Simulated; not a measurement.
# ZrSrO3, PBEsol: a self-consistent calculation at fixed positions

Program: an electronic-structure code (development build), plane waves with its own PAW datasets. The cell is a known structure type with other elements put in, at an estimated volume, with no exact symmetry. It was generated, and needn't be a real material.

## Input

Lengths are in Å, energies in eV and positions fractional. Keys for the starting density, mixing and convergence are left out.

```yaml
crystal:
  lattice:
    - [4.1678324, 0.00947732, -0.02528437]
    - [0.00947732, 4.2185799, -0.01293064]
    - [-0.02528437, -0.01293064, 4.21006037]
  atoms:
    - { symbol: Zr, position: [0.990043, 0.98798, 0.990792] }
    - { symbol: Sr, position: [0.498928, 0.508698, 0.50192] }
    - { symbol: O, position: [0.493287, 0.993931, 0.997189] }
    - { symbol: O, position: [0.99679, 0.502008, 0.00568] }
    - { symbol: O, position: [0.994622, 0.002315, 0.492669] }
kpoints:
  mp_grid: { grid: [4, 4, 4], shift: [0.5, 0.0, 0.0] }
magnetization:
  spin_polarized: false
scf:
  occupations: { method: cold, width: 0.1472 }
  lower_state_search: "off"
hamiltonian:
  pseudopotentials: { kind: paw }
  xc: pbesol
basis:
  ecutwfc: 420
```

## Result

- Free energy: -9312.1822 eV per cell, -1862.4364 eV per atom (its zero depends on the PAW datasets)
- Energy extrapolated to zero smearing: -9312.1822 eV per cell
- Valence electrons: 40
- k-points at the start of the run: 32
- Spin: not polarised

Electrons near each atom are the smooth valence density's integral over a sphere (radii in Å: Zr 1.40, Sr 1.40, O 0.95). The spheres may overlap, only waves up to 11 Å⁻¹ are summed, and the values aren't ionic charges.

| Atom | Electrons |
|---|---|
| Zr 1 | 10.46 |
| Sr 2 | 7.94 |
| O 3 | 5.70 |
| O 4 | 5.68 |
| O 5 | 5.68 |

Long-wave Fourier components of the smooth valence density, as its integral over the cell times exp(-iG·r), in electrons:

| h k l | d, Å | Re | Im |
|---|---|---|---|
| 0 1 0 | 4.218 | 6.89 | 1.15 |
| 0 0 1 | 4.210 | 6.89 | 0.19 |
| 1 0 0 | 4.168 | 6.86 | 0.52 |
| 0 1 -1 | 2.989 | 5.89 | 0.17 |
| 1 0 -1 | 2.980 | 5.85 | 0.31 |
| 1 1 0 | 2.971 | 5.79 | 0.28 |
| 0 1 1 | 2.971 | 5.77 | 0.81 |
| 1 -1 0 | 2.958 | 5.79 | 0.25 |
| 1 0 1 | 2.944 | 5.74 | -0.03 |
| 1 1 -1 | 2.442 | -10.5 | 0.19 |
| 1 -1 -1 | 2.425 | -10.4 | -0.79 |
| 1 -1 1 | 2.416 | -10.3 | -0.40 |
| 1 1 1 | 2.413 | -10.4 | 0.57 |
| 0 2 0 | 2.109 | 15.8 | 0.31 |

This state isn't known to be the ground state.
